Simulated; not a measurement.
# Y3Sn6, a composed functional: a self-consistent calculation at fixed positions

Program: an electronic-structure code (development build), plane waves with its own PAW datasets. The cell is a known structure type with other elements put in, then strained and with its atoms displaced. It was generated, and needn't be a real material.

## Input

Lengths are in Å, energies in eV and positions fractional. Keys for the starting density, mixing and convergence are left out.

```yaml
crystal:
  lattice:
    - [5.672521, -0.031829, 0.123235]
    - [-2.863825, 5.115702, -0.078301]
    - [0.171662, -0.026835, 8.19556]
  atoms:
    - { symbol: "Y", position: [0.495144, 0.463987, 0.181036] }
    - { symbol: "Y", position: [0.032066, 0.464864, 0.809391] }
    - { symbol: "Y", position: [0.464864, 0.990713, 0.505443] }
    - { symbol: Sn, position: [0.742747, 0.109181, 0.143794] }
    - { symbol: Sn, position: [0.646587, 0.778767, 0.816817] }
    - { symbol: Sn, position: [0.887191, 0.713211, 0.495366] }
    - { symbol: Sn, position: [0.180985, 0.839393, 0.174891] }
    - { symbol: Sn, position: [0.359026, 0.190657, 0.86413] }
    - { symbol: Sn, position: [0.139739, 0.363351, 0.500097] }
kpoints:
  mp_grid: { grid: [2, 2, 1], shift: [0, 0, 0] }
magnetization:
  spin_polarized: false
scf:
  occupations: { method: fermi_dirac }
hamiltonian:
  pseudopotentials: { kind: paw }
  xc:
    exchange: pbe
    correlation: pbe
    exx: { coeff: 0.209, omega: 0.1 }
basis:
  ecutwfc: 420
```

## Result

The hybrid ran on the mesh above. Its free energy and density were then corrected to a 4×4×3 mesh, by adding the change that a PBE run showed between the two meshes.

- Free energy: -47721.2349 eV per cell, -5302.3594 eV per atom (its zero depends on the PAW datasets)
- Valence electrons: 117
- k-points at the start of the run: 4
- Spin: not polarised

Electrons near each atom are the smooth valence density's integral over a sphere (radii in Å: Y 1.40, Sn 1.40). The spheres may overlap, only waves up to 11 Å⁻¹ are summed, and the values aren't ionic charges.

| Atom | Electrons |
|---|---|
| Y 1 | 8.87 |
| Y 2 | 8.92 |
| Y 3 | 8.88 |
| Sn 4 | 12.27 |
| Sn 5 | 12.24 |
| Sn 6 | 12.31 |
| Sn 7 | 12.30 |
| Sn 8 | 12.30 |
| Sn 9 | 12.36 |

Long-wave Fourier components of the smooth valence density, as its integral over the cell times exp(-iG·r), in electrons:

| h k l | d, Å | Re | Im |
|---|---|---|---|
| 0 0 1 | 8.190 | -0.35 | 0.09 |
| 0 1 0 | 5.099 | 3.19 | 2.28 |
| 1 -1 0 | 4.978 | -0.85 | -0.99 |
| 1 0 0 | 4.932 | -1.93 | -3.74 |
| 0 1 -1 | 4.341 | 6.29 | 0.32 |
| 1 -1 1 | 4.332 | -5.67 | 6.38 |
| 0 1 1 | 4.317 | 8.19 | -12.9 |
| 1 0 1 | 4.290 | -13.5 | 0.99 |
| 1 -1 -1 | 4.179 | 6.66 | -9.19 |
| 1 0 -1 | 4.163 | -12.8 | 3.99 |
| 0 0 2 | 4.095 | 1.13 | -0.97 |
| 1 -1 2 | 3.227 | 0.84 | 9.44 |
| 1 0 2 | 3.205 | 12.2 | -5.60 |
| 0 1 -2 | 3.203 | -1.91 | 2.36 |

This state isn't known to be the ground state.
